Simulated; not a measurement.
# Sb2SmCd2, PBE: a self-consistent calculation at fixed positions

Program: an electronic-structure code (development build), plane waves with its own PAW datasets. The cell is a known structure type with other elements put in, then strained and with its atoms displaced. It was generated, and needn't be a real material.

## Input

Lengths are in Å, energies in eV and positions fractional. Keys for the starting density, mixing and convergence are left out.

```yaml
crystal:
  lattice:
    - [0.004252, 4.607834, 0.004024]
    - [4.611444, 0.004252, -0.011139]
    - [2.322128, 2.300883, -5.911396]
  atoms:
    - { symbol: Sb, position: [0.384742, 0.379675, 0.242476] }
    - { symbol: Sb, position: [0.651915, 0.617877, 0.747495] }
    - { symbol: Sm, position: [0.002296, 0.985681, 0.015346] }
    - { symbol: Cd, position: [0.748747, 0.243872, 0.502319] }
    - { symbol: Cd, position: [0.257049, 0.750718, 0.489226] }
kpoints:
  mp_grid: { grid: [4, 4, 3], shift: [0.0, 0.5, 0.0] }
magnetization:
  spin_polarized: false
scf:
  occupations: { method: fermi_dirac }
  lower_state_search: "off"
hamiltonian:
  pseudopotentials: { kind: paw }
  xc: pbe
basis:
  ecutwfc: 420
```

## Result

- Free energy: -37718.0877 eV per cell, -7543.6175 eV per atom (its zero depends on the PAW datasets)
- Energy extrapolated to zero smearing: -37717.6616 eV per cell
- Valence electrons: 86
- k-points at the start of the run: 24
- Spin: not polarised

Electrons near each atom are the smooth valence density's integral over a sphere (radii in Å: Sb 1.40, Sm 1.40, Cd 1.40). The spheres may overlap, only waves up to 11 Å⁻¹ are summed, and the values aren't ionic charges.

| Atom | Electrons |
|---|---|
| Sb 1 | 13.31 |
| Sb 2 | 13.30 |
| Sm 3 | 13.66 |
| Cd 4 | 18.94 |
| Cd 5 | 18.95 |

Long-wave Fourier components of the smooth valence density, as its integral over the cell times exp(-iG·r), in electrons:

| h k l | d, Å | Re | Im |
|---|---|---|---|
| 0 0 1 | 5.908 | -22.0 | -2.22 |
| 0 1 1 | 4.303 | -3.64 | -0.67 |
| 1 0 0 | 4.295 | -4.46 | 1.60 |
| 1 0 1 | 4.290 | -6.18 | 0.15 |
| 0 1 0 | 4.289 | -4.56 | 0.92 |
| 1 1 1 | 3.263 | -0.09 | -2.36 |
| 1 -1 0 | 3.256 | -0.31 | -2.29 |
| 0 1 2 | 3.002 | 19.7 | -0.13 |
| 1 0 -1 | 2.997 | 23.4 | -1.26 |
| 1 0 2 | 2.991 | 21.4 | -2.34 |
| 0 1 -1 | 2.988 | 18.7 | 1.35 |
| 0 0 2 | 2.954 | 17.4 | -1.37 |
| 1 1 2 | 2.859 | 35.0 | 0.34 |
| 1 -1 -1 | 2.857 | 32.9 | -1.46 |

This state isn't known to be the ground state.
